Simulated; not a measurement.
# Ca3S3, r2SCAN: a self-consistent calculation at fixed positions

Program: an electronic-structure code (development build), plane waves with its own PAW datasets. The cell is a slab in vacuum. It was generated, and needn't be a real material.

## Input

Lengths are in Å, energies in eV and positions fractional. Keys for the starting density, mixing and convergence are left out.

```yaml
crystal:
  lattice:
    - [3.907645, 0.0, 0.0]
    - [1.960675, -3.379883, 0.0]
    - [0.0, 0.0, 21.062108]
  atoms:
    - { symbol: Ca, position: [0.31384, 0.187545, 0.099889] }
    - { symbol: Ca, position: [0.553925, 0.630556, 0.263491] }
    - { symbol: Ca, position: [0.953853, 0.879353, 0.425208] }
    - { symbol: S, position: [0.691943, 0.489652, 0.030093] }
    - { symbol: S, position: [0.91316, 0.915887, 0.195557] }
    - { symbol: S, position: [0.312884, 0.244839, 0.363332] }
kpoints:
  mp_grid: { grid: [5, 5, 1], shift: [0.5, 0.5, 0.0] }
magnetization:
  spin_polarized: false
scf:
  occupations: { method: fermi_dirac, width: 0.0113 }
  lower_state_search: "off"
hamiltonian:
  pseudopotentials: { kind: paw }
  xc: r2scan
basis:
  ecutwfc: 500
```

## Result

- Free energy: -8192.2029 eV per cell, -1365.3671 eV per atom (its zero depends on the PAW datasets)
- Energy extrapolated to zero smearing: -8192.2000 eV per cell
- Valence electrons: 48
- k-points at the start of the run: 13
- Spin: not polarised

Electrons near each atom are the smooth valence density's integral over a sphere (radii in Å: Ca 1.40, S 1.32). The spheres may overlap, only waves up to 11 Å⁻¹ are summed, and the values aren't ionic charges.

| Atom | Electrons |
|---|---|
| Ca 1 | 8.50 |
| Ca 2 | 8.52 |
| Ca 3 | 8.54 |
| S 4 | 5.19 |
| S 5 | 5.45 |
| S 6 | 5.49 |

Long-wave Fourier components of the smooth valence density, as its integral over the cell times exp(-iG·r), in electrons:

| h k l | d, Å | Re | Im |
|---|---|---|---|
| 0 0 1 | 21.062 | 2.42 | -31.1 |
| 0 0 2 | 10.531 | -0.77 | 0.17 |
| 0 0 3 | 7.021 | 2.59 | -11.2 |
| 0 0 4 | 5.266 | -1.55 | 0.29 |
| 0 0 5 | 4.212 | 3.22 | -10.4 |
| 0 0 6 | 3.510 | -12.5 | -0.62 |
| 1 1 0 | 3.386 | -0.81 | 0.87 |
| 1 0 0 | 3.380 | -1.96 | -0.20 |
| 0 1 0 | 3.380 | 2.32 | 1.17 |
| 1 1 1 | 3.343 | -4.20 | -6.48 |
| 1 1 -1 | 3.343 | -3.89 | -7.17 |
| 1 0 1 | 3.337 | -6.53 | 2.22 |
| 1 0 -1 | 3.337 | -5.40 | -3.91 |
| 0 1 1 | 3.337 | -1.84 | -7.49 |

This state isn't known to be the ground state.
